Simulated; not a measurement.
# Cs2PdC2, PBE: a self-consistent calculation at fixed positions

Program: an electronic-structure code (development build), plane waves with its own PAW datasets. The cell is strained, with displaced atoms. It was generated, and needn't be a real material.

## Input

Lengths are in Å, energies in eV and positions fractional. Keys for the starting density, mixing and convergence are left out.

```yaml
crystal:
  lattice:
    - [2.861475, 4.964205, -0.008346]
    - [-2.857703, 4.962028, -0.014311]
    - [0.00562, -0.012323, 5.397597]
  atoms:
    - { symbol: Cs, position: [0.327363, 0.333634, 0.277773] }
    - { symbol: Cs, position: [0.669277, 0.675226, 0.72433] }
    - { symbol: Pd, position: [0.004231, 0.998014, 0.00389] }
    - { symbol: C, position: [0.982155, 0.011836, 0.385187] }
    - { symbol: C, position: [0.005921, 0.998245, 0.613014] }
kpoints:
  mp_grid: { grid: [4, 4, 4], shift: [0.0, 0.0, 0.5] }
magnetization:
  spin_polarized: false
scf:
  occupations: { method: fermi_dirac }
  lower_state_search: "off"
hamiltonian:
  pseudopotentials: { kind: paw }
  xc: pbe
basis:
  ecutwfc: 420
```

## Result

- Free energy: -18816.0336 eV per cell, -3763.2067 eV per atom (its zero depends on the PAW datasets)
- Energy extrapolated to zero smearing: -18816.0336 eV per cell
- Valence electrons: 44
- k-points at the start of the run: 32
- Spin: not polarised

Electrons near each atom are the smooth valence density's integral over a sphere (radii in Å: Cs 1.40, Pd 1.40, C 1.06). The spheres may overlap, only waves up to 11 Å⁻¹ are summed, and the values aren't ionic charges.

| Atom | Electrons |
|---|---|
| Cs 1 | 6.69 |
| Cs 2 | 6.69 |
| Pd 3 | 17.40 |
| C 4 | 4.30 |
| C 5 | 4.28 |

Long-wave Fourier components of the smooth valence density, as its integral over the cell times exp(-iG·r), in electrons:

| h k l | d, Å | Re | Im |
|---|---|---|---|
| 0 0 1 | 5.397 | 8.41 | -0.40 |
| 1 1 0 | 4.963 | 15.9 | -0.07 |
| 1 0 0 | 4.957 | 16.6 | -0.21 |
| 0 1 0 | 4.954 | 16.6 | 0.13 |
| 1 1 -1 | 3.662 | 2.77 | 0.20 |
| 0 1 -1 | 3.657 | 17.2 | 0.48 |
| 1 0 -1 | 3.652 | 16.8 | -0.04 |
| 1 0 1 | 3.650 | 2.74 | -0.88 |
| 1 1 1 | 3.645 | 16.9 | -0.74 |
| 0 1 1 | 3.642 | 2.33 | 0.18 |
| 2 1 0 | 2.865 | 20.9 | -0.30 |
| 1 2 0 | 2.863 | 20.9 | -0.37 |
| 1 -1 0 | 2.860 | 20.8 | 0.07 |
| 0 0 2 | 2.699 | 6.89 | -0.47 |

This state isn't known to be the ground state.
